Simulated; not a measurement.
# LuSe2Tl, PBE: a self-consistent calculation at fixed positions

Program: an electronic-structure code (development build), plane waves with its own PAW datasets. The cell is a known structure type with other elements put in, then strained and with its atoms displaced. It was generated, and needn't be a real material.

## Input

Lengths are in Å, energies in eV and positions fractional. Keys for the starting density, mixing and convergence are left out.

```yaml
crystal:
  lattice:
    - [2.024207, 3.503773, 0.030591]
    - [-2.038192, 3.511848, -0.044464]
    - [-1.89157, 1.158154, 7.406591]
  atoms:
    - { symbol: Lu, position: [0.013595, 0.980421, 0.01873] }
    - { symbol: Se, position: [0.267573, 0.528688, 0.828265] }
    - { symbol: Se, position: [0.700857, 0.552813, 0.182293] }
    - { symbol: Tl, position: [0.50339, 0.011705, 0.448662] }
kpoints:
  mp_grid: { grid: [5, 5, 3], shift: [0.5, 0.5, 0.0] }
magnetization:
  spin_polarized: false
scf:
  occupations: { method: fermi_dirac }
  lower_state_search: "off"
hamiltonian:
  pseudopotentials: { kind: paw }
  xc: pbe
basis:
  ecutwfc: 420
```

## Result

- Free energy: -37118.7570 eV per cell, -9279.6892 eV per atom (its zero depends on the PAW datasets)
- Energy extrapolated to zero smearing: -37118.7566 eV per cell
- Valence electrons: 70
- k-points at the start of the run: 38
- Spin: not polarised

Electrons near each atom are the smooth valence density's integral over a sphere (radii in Å: Lu 1.40, Se 1.40, Tl 1.40). The spheres may overlap, only waves up to 11 Å⁻¹ are summed, and the values aren't ionic charges.

| Atom | Electrons |
|---|---|
| Lu 1 | 23.13 |
| Se 2 | 15.19 |
| Se 3 | 15.31 |
| Tl 4 | 11.20 |

Long-wave Fourier components of the smooth valence density, as its integral over the cell times exp(-iG·r), in electrons:

| h k l | d, Å | Re | Im |
|---|---|---|---|
| 0 0 1 | 7.442 | 25.3 | -6.69 |
| 0 0 2 | 3.721 | 10.3 | 1.57 |
| 1 0 0 | 3.482 | 5.55 | -1.94 |
| 1 1 0 | 3.467 | 13.7 | 0.97 |
| 0 1 1 | 3.459 | 2.25 | 0.74 |
| 0 1 0 | 3.391 | 3.20 | 7.65 |
| 1 1 1 | 3.343 | 6.60 | 3.96 |
| 1 0 -1 | 3.318 | 2.96 | -4.99 |
| 1 0 1 | 3.012 | 40.7 | -0.29 |
| 1 1 -1 | 2.975 | 43.7 | -2.65 |
| 0 1 2 | 2.932 | 36.1 | -2.82 |
| 0 1 -1 | 2.812 | -0.30 | 8.83 |
| 1 1 2 | 2.753 | -6.80 | -2.48 |
| 1 0 -2 | 2.719 | -1.97 | 3.99 |

This state isn't known to be the ground state.
